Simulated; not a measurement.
# Sb2Te3, PBEsol: a self-consistent calculation at fixed positions

Program: an electronic-structure code (development build), plane waves with its own PAW datasets. The cell matches entry 1530738 of the Crystallography Open Database, at 0.997 times its volume per atom.

## Input

Lengths are in Å, energies in eV and positions fractional. Keys for the starting density, mixing and convergence are left out.

```yaml
crystal:
  lattice:
    - [2.12286512, 1.22563743, 9.97663691]
    - [-2.12286512, 1.22563743, 9.97663691]
    - [0.0, -2.45127485, 9.97663691]
  atoms:
    - { symbol: Sb, position: [0.6, 0.6, 0.6] }
    - { symbol: Sb, position: [0.4, 0.4, 0.4] }
    - { symbol: Te, position: [0.789, 0.789, 0.789] }
    - { symbol: Te, position: [0.211, 0.211, 0.211] }
    - { symbol: Te, position: [0.0, 0.0, 0.0] }
kpoints:
  mp_grid: { grid: [5, 5, 5], shift: [0.0, 0.0, 0.0] }
magnetization:
  spin_polarized: false
scf:
  occupations: { method: fermi_dirac, width: 0.0133 }
  lower_state_search: "off"
hamiltonian:
  pseudopotentials: { kind: paw }
  xc: pbesol
basis:
  ecutwfc: 420
```

## Result

- Free energy: -33521.3222 eV per cell, -6704.2644 eV per atom (its zero depends on the PAW datasets)
- Energy extrapolated to zero smearing: -33521.3221 eV per cell
- Valence electrons: 78
- k-points at the start of the run: 19
- Spin: not polarised

Electrons near each atom are the smooth valence density's integral over a sphere (radii in Å: Sb 1.40, Te 1.40). The spheres may overlap, only waves up to 11 Å⁻¹ are summed, and the values aren't ionic charges.

| Atom | Electrons |
|---|---|
| Sb 1 | 12.95 |
| Sb 2 | 12.95 |
| Te 3 | 14.05 |
| Te 4 | 14.05 |
| Te 5 | 14.08 |

Long-wave Fourier components of the smooth valence density, as its integral over the cell times exp(-iG·r), in electrons:

| h k l | d, Å | Re | Im |
|---|---|---|---|
| 1 1 1 | 9.977 | 3.58 | 0.00 |
| 2 2 2 | 4.988 | -8.97 | 0.00 |
| 0 1 0 | 3.650 | -0.27 | 0.00 |
| 1 0 0 | 3.650 | -0.27 | 0.00 |
| 0 0 1 | 3.650 | -0.27 | 0.00 |
| 0 1 1 | 3.571 | -2.02 | 0.00 |
| 1 0 1 | 3.571 | -2.02 | 0.00 |
| 1 1 0 | 3.571 | -2.02 | 0.00 |
| 3 3 3 | 3.325 | 11.2 | 0.00 |
| 1 2 1 | 3.300 | 6.08 | 0.00 |
| 2 1 1 | 3.300 | 6.08 | 0.00 |
| 1 1 2 | 3.300 | 6.08 | 0.00 |
| 1 2 2 | 3.133 | 46.2 | 0.00 |
| 2 1 2 | 3.133 | 46.2 | 0.00 |

This state isn't known to be the ground state.
